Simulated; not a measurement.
# AgNMn3, a composed functional: a self-consistent calculation at fixed positions

Program: an electronic-structure code (development build), plane waves with its own PAW datasets. The cell is strained, with displaced atoms. It was generated, and needn't be a real material.

## Input

Lengths are in Å, energies in eV and positions fractional. Keys for the starting density, mixing and convergence are left out.

```yaml
crystal:
  lattice:
    - [4.016367, -0.006084, -0.073096]
    - [-0.006084, 4.056117, 0.045082]
    - [-0.073096, 0.045082, 4.102499]
  atoms:
    - { symbol: Ag, position: [0.972647, 0.990972, 0.081843], spin: 0.0 }
    - { symbol: "N", position: [0.479314, 0.527136, 0.463792], spin: 0.0 }
    - { symbol: Mn, position: [0.035021, 0.521115, 0.463973], spin: 4.5 }
    - { symbol: Mn, position: [0.512791, 0.977286, 0.494916], spin: 4.5 }
    - { symbol: Mn, position: [0.461898, 0.531854, 0.977647], spin: 4.5 }
kpoints:
  mp_grid: { grid: [5, 5, 5], shift: [0, 0, 0] }
magnetization:
  spin_polarized: true
scf:
  occupations: { method: fermi_dirac }
hamiltonian:
  pseudopotentials: { kind: paw }
  xc: { exchange: pbesol, correlation: pbesol, exx: { coeff: 0.358 } }
basis:
  ecutwfc: 420
```

## Result

- Free energy: -19575.4820 eV per cell, -3915.0964 eV per atom (its zero depends on the PAW datasets)
- Energy extrapolated to zero smearing: -19575.4781 eV per cell
- Valence electrons: 69
- k-points at the start of the run: 63
- Spin: collinear
- Total spin moment of the cell: about 3.8 μB

Electrons near each atom are the smooth valence density's integral over a sphere (radii in Å: Ag 1.40, N 1.02, Mn 1.40). The spheres may overlap, only waves up to 11 Å⁻¹ are summed, and the values aren't ionic charges. The spin moments are the program's own, from other spheres that don't overlap.

| Atom | Electrons | Spin moment, μB |
|---|---|---|
| Ag 1 | 18.39 | 0.04 |
| N 2 | 5.23 | -0.06 |
| Mn 3 | 14.90 | 3.34 |
| Mn 4 | 14.71 | 3.48 |
| Mn 5 | 14.48 | -3.73 |

Long-wave Fourier components of the smooth valence density, as its integral over the cell times exp(-iG·r), in electrons:

| h k l | d, Å | Re | Im |
|---|---|---|---|
| 0 0 1 | 4.100 | -2.65 | -9.80 |
| 0 1 0 | 4.055 | -0.74 | 7.26 |
| 1 0 0 | 4.014 | -1.07 | -2.47 |
| 1 0 -1 | 2.921 | 3.72 | 9.82 |
| 0 1 1 | 2.915 | 4.40 | -5.52 |
| 1 -1 0 | 2.857 | 4.54 | 9.80 |
| 0 1 -1 | 2.852 | 3.23 | 4.02 |
| 1 1 0 | 2.849 | 5.72 | 5.87 |
| 1 0 1 | 2.818 | 5.13 | -7.12 |
| 1 -1 -1 | 2.390 | 30.9 | 3.50 |
| 1 1 -1 | 2.351 | 29.4 | 2.22 |
| 1 1 1 | 2.329 | 32.6 | -2.07 |
| 1 -1 1 | 2.300 | 30.8 | -0.97 |
| 0 0 2 | 2.050 | 28.4 | -0.36 |

This state isn't known to be the ground state.
